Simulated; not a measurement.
# Si4Nd2, PBE: a self-consistent calculation at fixed positions

Program: an electronic-structure code (development build), plane waves with its own PAW datasets. The cell is strained, with displaced atoms. It was generated, and needn't be a real material.

## Input

Lengths are in Å, energies in eV and positions fractional. Keys for the starting density, mixing and convergence are left out.

```yaml
crystal:
  lattice:
    - [0.029906, 4.048991, 0.041313]
    - [3.976609, 0.029906, 0.061419]
    - [1.901964, 1.971313, -6.53956]
  atoms:
    - { symbol: Si, position: [0.419402, 0.426643, 0.193771] }
    - { symbol: Si, position: [0.166378, 0.661079, 0.646231] }
    - { symbol: Si, position: [0.386058, 0.903312, 0.303573] }
    - { symbol: Si, position: [0.574715, 0.581337, 0.829867] }
    - { symbol: Nd, position: [0.953782, 0.987892, 0.027584] }
    - { symbol: Nd, position: [0.745711, 0.298892, 0.497203] }
kpoints:
  mp_grid: { grid: [5, 5, 3], shift: [0.0, 0.0, 0.5] }
magnetization:
  spin_polarized: false
scf:
  occupations: { method: fermi_dirac }
  lower_state_search: "off"
hamiltonian:
  pseudopotentials: { kind: paw }
  xc: pbe
basis:
  ecutwfc: 420
```

## Result

- Free energy: -17204.5296 eV per cell, -2867.4216 eV per atom (its zero depends on the PAW datasets)
- Energy extrapolated to zero smearing: -17204.0769 eV per cell
- Valence electrons: 44
- k-points at the start of the run: 38
- Spin: not polarised

Electrons near each atom are the smooth valence density's integral over a sphere (radii in Å: Si 1.40, Nd 1.40). The spheres may overlap, only waves up to 11 Å⁻¹ are summed, and the values aren't ionic charges.

| Atom | Electrons |
|---|---|
| Si 1 | 4.11 |
| Si 2 | 3.71 |
| Si 3 | 4.24 |
| Si 4 | 3.64 |
| Nd 5 | 11.76 |
| Nd 6 | 11.78 |

Long-wave Fourier components of the smooth valence density, as its integral over the cell times exp(-iG·r), in electrons:

| h k l | d, Å | Re | Im |
|---|---|---|---|
| 0 0 1 | 6.588 | -0.53 | -2.93 |
| 1 0 0 | 3.892 | 4.14 | 8.21 |
| 1 0 1 | 3.848 | 5.95 | -3.86 |
| 0 1 0 | 3.838 | 3.20 | -4.82 |
| 0 1 1 | 3.774 | 7.84 | 4.09 |
| 0 0 2 | 3.294 | 10.8 | -2.49 |
| 1 0 -1 | 3.007 | 5.87 | -3.99 |
| 0 1 -1 | 2.993 | 8.76 | 8.38 |
| 1 0 2 | 2.947 | 6.51 | 5.69 |
| 0 1 2 | 2.903 | 4.69 | -7.32 |
| 1 1 1 | 2.857 | 0.24 | 3.06 |
| 1 -1 0 | 2.816 | 0.19 | -0.70 |
| 1 1 0 | 2.656 | 11.3 | 0.40 |
| 1 -1 1 | 2.596 | 11.2 | 2.13 |

This state isn't known to be the ground state.
